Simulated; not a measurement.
# O2Sm2S, r2SCAN +U: a self-consistent calculation at fixed positions

Program: an electronic-structure code (development build), plane waves with its own PAW datasets. The cell matches entry 1525825 of the Crystallography Open Database, at 1.035 times its volume per atom.

## Input

Lengths are in Å, energies in eV and positions fractional. Keys for the starting density, mixing and convergence are left out.

```yaml
crystal:
  lattice:
    - [3.93144547, 0.0, 0.0]
    - [-1.96572274, 3.4047309, 0.0]
    - [0.0, 0.0, 6.78571332]
  atoms:
    - { symbol: O, position: [0.6667, 0.3333, 0.627], spin: 0.0 }
    - { symbol: O, position: [0.3333, 0.6667, 0.373], spin: 0.0 }
    - { symbol: Sm, position: [0.6667, 0.3333, 0.2803], spin: 5.0 }
    - { symbol: Sm, position: [0.3333, 0.6667, 0.7197], spin: -5.0 }
    - { symbol: S, position: [0.0, 0.0, 0.0], spin: 0.0 }
  symmetry: { detect: false, time_reversal: true }
kpoints:
  mp_grid: { grid: [5, 5, 3], shift: [0.0, 0.0, 0.5] }
magnetization:
  spin_polarized: true
scf:
  occupations: { method: fermi_dirac }
  lower_state_search: "off"
hamiltonian:
  pseudopotentials: { kind: paw }
  xc: r2scan
  hubbard:
    projectors: all-electron-ortho-atomic
    sites: [{ species: Sm, l: f, u_eff: 4.54 }]
basis:
  ecutwfc: 500
```

## Result

- Free energy: -18569.1065 eV per cell, -3713.8213 eV per atom (its zero depends on the PAW datasets)
- Energy extrapolated to zero smearing: -18569.1065 eV per cell
- Valence electrons: 50
- k-points at the start of the run: 38
- Spin: collinear
- Total spin moment of the cell: about 0.0 μB

Electrons near each atom are the smooth valence density's integral over a sphere (radii in Å: O 0.95, Sm 1.40, S 1.32). The spheres may overlap, only waves up to 11 Å⁻¹ are summed, and the values aren't ionic charges. The spin moments are the program's own, from other spheres that don't overlap.

| Atom | Electrons | Spin moment, μB |
|---|---|---|
| O 1 | 5.73 | 0.02 |
| O 2 | 5.73 | -0.02 |
| Sm 3 | 13.58 | 4.92 |
| Sm 4 | 13.58 | -4.92 |
| S 5 | 5.45 | 0.00 |

Long-wave Fourier components of the smooth valence density, as its integral over the cell times exp(-iG·r), in electrons:

| h k l | d, Å | Re | Im |
|---|---|---|---|
| 0 0 1 | 6.786 | -7.99 | 0.00 |
| 1 -1 0 | 3.405 | -11.3 | 0.00 |
| 1 0 0 | 3.405 | -11.3 | 0.00 |
| 0 1 0 | 3.405 | -11.3 | 0.00 |
| 0 0 2 | 3.393 | -14.7 | 0.00 |
| 1 -1 1 | 3.043 | -1.31 | 0.00 |
| 1 -1 -1 | 3.043 | 16.7 | 0.00 |
| 1 0 1 | 3.043 | 16.8 | 0.00 |
| 1 0 -1 | 3.043 | -1.32 | 0.00 |
| 0 1 1 | 3.043 | -1.32 | 0.00 |
| 0 1 -1 | 3.043 | 16.8 | 0.00 |
| 1 -1 2 | 2.403 | 5.64 | 0.00 |
| 1 -1 -2 | 2.403 | 10.2 | 0.00 |
| 1 0 2 | 2.403 | 10.2 | 0.00 |

This state isn't known to be the ground state. An open f shell has many self-consistent states, and a run often ends in a higher one.
